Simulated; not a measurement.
# P2Hg, revPBE0: a self-consistent calculation at fixed positions

Program: an electronic-structure code (development build), plane waves with its own PAW datasets. The cell is a known structure type with other elements put in, at an estimated volume. It was generated, and needn't be a real material.

## Input

Lengths are in Å, energies in eV and positions fractional. Keys for the starting density, mixing and convergence are left out.

```yaml
crystal:
  lattice:
    - [3.890364, 0.0, 0.0]
    - [-1.945182, 3.369154, 0.0]
    - [0.0, 0.0, 4.361172]
  atoms:
    - { symbol: P, position: [0.3333, 0.6667, 0.5] }
    - { symbol: P, position: [0.6666, 0.3333, 0.5] }
    - { symbol: Hg, position: [0.0, 0.0, 0.0] }
kpoints:
  mp_grid: { grid: [3, 3, 3], shift: [0, 0, 0] }
magnetization:
  spin_polarized: false
scf:
  occupations: { method: fermi_dirac }
hamiltonian:
  pseudopotentials: { kind: paw }
  xc: revpbe0
basis:
  ecutwfc: 420
```

## Result

The hybrid ran on the mesh above. Its free energy and density were then corrected to a 5×5×4 mesh, by adding the change that a revPBE run showed between the two meshes.

- Free energy: -15335.4085 eV per cell, -5111.8028 eV per atom (its zero depends on the PAW datasets)
- Valence electrons: 30
- k-points at the start of the run: 8
- Spin: not polarised

Electrons near each atom are the smooth valence density's integral over a sphere (radii in Å: P 1.39, Hg 1.40). The spheres may overlap, only waves up to 11 Å⁻¹ are summed, and the values aren't ionic charges.

| Atom | Electrons |
|---|---|
| P 1 | 4.70 |
| P 2 | 4.70 |
| Hg 3 | 18.55 |

Long-wave Fourier components of the smooth valence density, as its integral over the cell times exp(-iG·r), in electrons:

| h k l | d, Å | Re | Im |
|---|---|---|---|
| 0 0 1 | 4.361 | 9.82 | 0.00 |
| 1 0 0 | 3.369 | 11.5 | 0.00 |
| 1 -1 0 | 3.369 | 11.5 | 0.00 |
| 0 1 0 | 3.369 | 11.5 | 0.00 |
| 1 0 1 | 2.666 | 12.5 | 0.00 |
| 1 0 -1 | 2.666 | 12.5 | 0.00 |
| 1 -1 1 | 2.666 | 12.5 | 0.00 |
| 1 -1 -1 | 2.666 | 12.5 | 0.00 |
| 0 1 1 | 2.666 | 12.5 | 0.00 |
| 0 1 -1 | 2.666 | 12.5 | 0.00 |
| 0 0 2 | 2.181 | 9.89 | 0.00 |
| 2 -1 0 | 1.945 | 7.91 | 0.00 |
| 1 1 0 | 1.945 | 7.91 | 0.00 |
| 1 -2 0 | 1.945 | 7.91 | 0.00 |

This state isn't known to be the ground state.
